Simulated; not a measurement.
# TlSn, r2SCAN: a self-consistent calculation at fixed positions

Program: an electronic-structure code (development build), plane waves with its own PAW datasets. The cell is a known structure type with other elements put in, at an estimated volume. It was generated, and needn't be a real material.

## Input

Lengths are in Å, energies in eV and positions fractional. Keys for the starting density, mixing and convergence are left out.

```yaml
crystal:
  lattice:
    - [0.0, 3.281704, 3.281704]
    - [3.281704, 0.0, 3.281704]
    - [3.281704, 3.281704, 0.0]
  atoms:
    - { symbol: Tl, position: [0.0, 0.0, 0.0] }
    - { symbol: Sn, position: [0.25, 0.25, 0.25] }
kpoints:
  mp_grid: { grid: [5, 5, 5], shift: [0.0, 0.0, 0.0] }
magnetization:
  spin_polarized: false
scf:
  occupations: { method: fermi_dirac }
  lower_state_search: "off"
hamiltonian:
  pseudopotentials: { kind: paw }
  xc: r2scan
basis:
  ecutwfc: 500
```

## Result

- Free energy: -17496.5642 eV per cell, -8748.2821 eV per atom (its zero depends on the PAW datasets)
- Energy extrapolated to zero smearing: -17496.5474 eV per cell
- Valence electrons: 27
- k-points at the start of the run: 10
- Spin: not polarised

Electrons near each atom are the smooth valence density's integral over a sphere (radii in Å: Tl 1.40, Sn 1.40). The spheres may overlap, only waves up to 11 Å⁻¹ are summed, and the values aren't ionic charges.

| Atom | Electrons |
|---|---|
| Tl 1 | 11.39 |
| Sn 2 | 12.23 |

Long-wave Fourier components of the smooth valence density, as its integral over the cell times exp(-iG·r), in electrons:

| h k l | d, Å | Re | Im |
|---|---|---|---|
| 0 0 1 | 3.789 | 8.54 | -9.66 |
| 0 1 0 | 3.789 | 8.54 | -9.66 |
| 1 0 0 | 3.789 | 8.54 | -9.66 |
| 1 1 1 | 3.789 | 8.54 | 9.66 |
| 0 1 1 | 3.282 | -1.18 | 0.00 |
| 1 0 1 | 3.282 | -1.18 | 0.00 |
| 1 1 0 | 3.282 | -1.18 | 0.00 |
| 0 1 -1 | 2.321 | 11.2 | 0.00 |
| 1 0 -1 | 2.321 | 11.2 | 0.00 |
| 1 1 2 | 2.321 | 11.2 | 0.00 |
| 1 2 1 | 2.321 | 11.2 | 0.00 |
| 1 -1 0 | 2.321 | 11.2 | 0.00 |
| 2 1 1 | 2.321 | 11.2 | 0.00 |
| 1 2 2 | 1.979 | 3.69 | -5.12 |

This state isn't known to be the ground state.
